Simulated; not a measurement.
# Pb2Ga4O8, a composed functional: a self-consistent calculation at fixed positions

Program: an electronic-structure code (development build), plane waves with its own PAW datasets. The cell is strained, with displaced atoms. It was generated, and needn't be a real material.

## Input

Lengths are in Å, energies in eV and positions fractional. Keys for the starting density, mixing and convergence are left out.

```yaml
crystal:
  lattice:
    - [-8.576557, -0.079943, -0.168019]
    - [0.102281, -0.14017, 5.321923]
    - [0.095069, 4.696006, 2.534432]
  atoms:
    - { symbol: Pb, position: [0.76699, 0.978078, 0.065459] }
    - { symbol: Pb, position: [0.219413, 0.062222, 0.948656] }
    - { symbol: Ga, position: [0.950524, 0.320581, 0.325725] }
    - { symbol: Ga, position: [0.051793, 0.640012, 0.658765] }
    - { symbol: Ga, position: [0.55499, 0.271533, 0.344871] }
    - { symbol: Ga, position: [0.45448, 0.646122, 0.655339] }
    - { symbol: O, position: [0.950823, 0.670452, 0.346385] }
    - { symbol: O, position: [0.05293, 0.998651, 0.627965] }
    - { symbol: O, position: [0.547433, 0.617454, 0.328846] }
    - { symbol: O, position: [0.453265, 0.988459, 0.61964] }
    - { symbol: O, position: [0.004946, 0.369675, 0.045306] }
    - { symbol: O, position: [0.474935, 0.338402, 0.975687] }
    - { symbol: O, position: [0.764079, 0.109723, 0.381087] }
    - { symbol: O, position: [0.232287, 0.471688, 0.585054] }
kpoints:
  mp_grid: { grid: [2, 4, 4], shift: [0.5, 0.0, 0.0] }
magnetization:
  spin_polarized: false
scf:
  occupations: { method: fermi_dirac, width: 0.0481 }
  lower_state_search: "off"
hamiltonian:
  pseudopotentials: { kind: paw }
  xc: { exchange: rpw86, correlation: lyp }
basis:
  ecutwfc: 420
```

## Result

- Free energy: -43795.9349 eV per cell, -3128.2811 eV per atom (its zero depends on the PAW datasets)
- Energy extrapolated to zero smearing: -43795.9349 eV per cell
- Valence electrons: 128
- k-points at the start of the run: 16
- Spin: not polarised

Electrons near each atom are the smooth valence density's integral over a sphere (radii in Å: Pb 1.40, Ga 1.40, O 0.95). The spheres may overlap, only waves up to 11 Å⁻¹ are summed, and the values aren't ionic charges.

| Atom | Electrons |
|---|---|
| Pb 1 | 11.98 |
| Pb 2 | 11.91 |
| Ga 3 | 14.35 |
| Ga 4 | 13.05 |
| Ga 5 | 13.13 |
| Ga 6 | 13.10 |
| O 7 | 5.76 |
| O 8 | 5.73 |
| O 9 | 5.68 |
| O 10 | 5.78 |
| O 11 | 6.02 |
| O 12 | 5.73 |
| O 13 | 5.76 |
| O 14 | 5.66 |

Long-wave Fourier components of the smooth valence density, as the integral over the cell of the density times exp(-iG·r), in electrons:

| h k l | d, Å | Re | Im |
|---|---|---|---|
| 1 0 0 | 8.570 | 4.82 | -0.59 |
| 0 0 1 | 4.760 | -15.0 | -4.68 |
| 0 1 0 | 4.749 | -2.99 | -10.2 |
| 0 1 1 | 4.538 | -5.54 | -9.41 |
| 2 0 0 | 4.285 | 32.1 | -2.03 |
| 1 -1 0 | 4.199 | -5.71 | 6.70 |
| 1 0 -1 | 4.197 | -26.2 | 2.55 |
| 1 0 1 | 4.127 | 31.3 | -2.19 |
| 1 1 0 | 4.110 | 5.34 | 8.16 |
| 1 -1 -1 | 4.084 | 11.8 | -8.06 |
| 1 1 1 | 3.940 | -6.85 | -5.89 |
| 2 -1 0 | 3.222 | -28.6 | -3.22 |
| 2 0 -1 | 3.217 | -26.0 | 1.29 |
| 2 -1 -1 | 3.185 | -34.7 | -2.35 |

This state isn't known to be the ground state.
